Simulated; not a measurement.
# S2LaKSi, r2SCAN: a self-consistent calculation at fixed positions

Program: an electronic-structure code (development build), plane waves with its own PAW datasets. The cell is a crystal's, with a point defect. It was generated, and needn't be a real material.

## Input

Lengths are in Å, energies in eV and positions fractional. Keys for the starting density, mixing and convergence are left out.

```yaml
crystal:
  lattice:
    - [4.489947, 0.020952, -0.013461]
    - [-2.226828, 3.740148, 0.000992]
    - [-2.261996, 1.228375, 7.660599]
  atoms:
    - { symbol: S, position: [0.321393, 0.833936, 0.690628] }
    - { symbol: S, position: [0.756222, 0.283482, 0.292188] }
    - { symbol: La, position: [0.502961, 0.507573, 0.469142] }
    - { symbol: K, position: [0.083859, 0.031716, 0.006783] }
    - { symbol: Si, position: [0.716613, 0.449967, 0.86761] }
kpoints:
  mp_grid: { grid: [5, 5, 3], shift: [0.5, 0.0, 0.5] }
magnetization:
  spin_polarized: false
scf:
  occupations: { method: fermi_dirac }
  lower_state_search: "off"
hamiltonian:
  pseudopotentials: { kind: paw }
  xc: r2scan
basis:
  ecutwfc: 500
```

## Result

- Free energy: -10261.0211 eV per cell, -2052.2042 eV per atom (its zero depends on the PAW datasets)
- Energy extrapolated to zero smearing: -10260.9718 eV per cell
- Valence electrons: 36
- k-points at the start of the run: 38
- Spin: not polarised

Electrons near each atom are the smooth valence density's integral over a sphere (radii in Å: S 1.32, La 1.40, K 1.40, Si 1.40). The spheres may overlap, only waves up to 11 Å⁻¹ are summed, and the values aren't ionic charges.

| Atom | Electrons |
|---|---|
| S 1 | 5.24 |
| S 2 | 5.39 |
| La 3 | 8.21 |
| K 4 | 7.99 |
| Si 5 | 2.96 |

Long-wave Fourier components of the smooth valence density, as its integral over the cell times exp(-iG·r), in electrons:

| h k l | d, Å | Re | Im |
|---|---|---|---|
| 0 0 1 | 7.656 | -2.12 | 0.13 |
| 0 0 2 | 3.828 | 5.13 | 2.66 |
| 1 0 0 | 3.811 | -2.23 | -0.65 |
| 1 -1 -1 | 3.786 | 1.49 | -1.76 |
| 0 1 0 | 3.703 | -0.26 | -2.01 |
| 1 0 -1 | 3.674 | 5.55 | -0.73 |
| 1 -1 0 | 3.635 | 3.64 | -4.30 |
| 0 1 1 | 3.562 | 3.57 | 0.02 |
| 1 0 1 | 3.198 | 13.6 | -2.65 |
| 1 -1 -2 | 3.195 | 12.6 | -2.36 |
| 0 1 -1 | 3.144 | 13.0 | -3.28 |
| 1 0 -2 | 2.969 | 5.50 | -1.86 |
| 1 -1 1 | 2.939 | 2.81 | -2.99 |
| 0 1 2 | 2.901 | 3.72 | -4.10 |

This state isn't known to be the ground state.
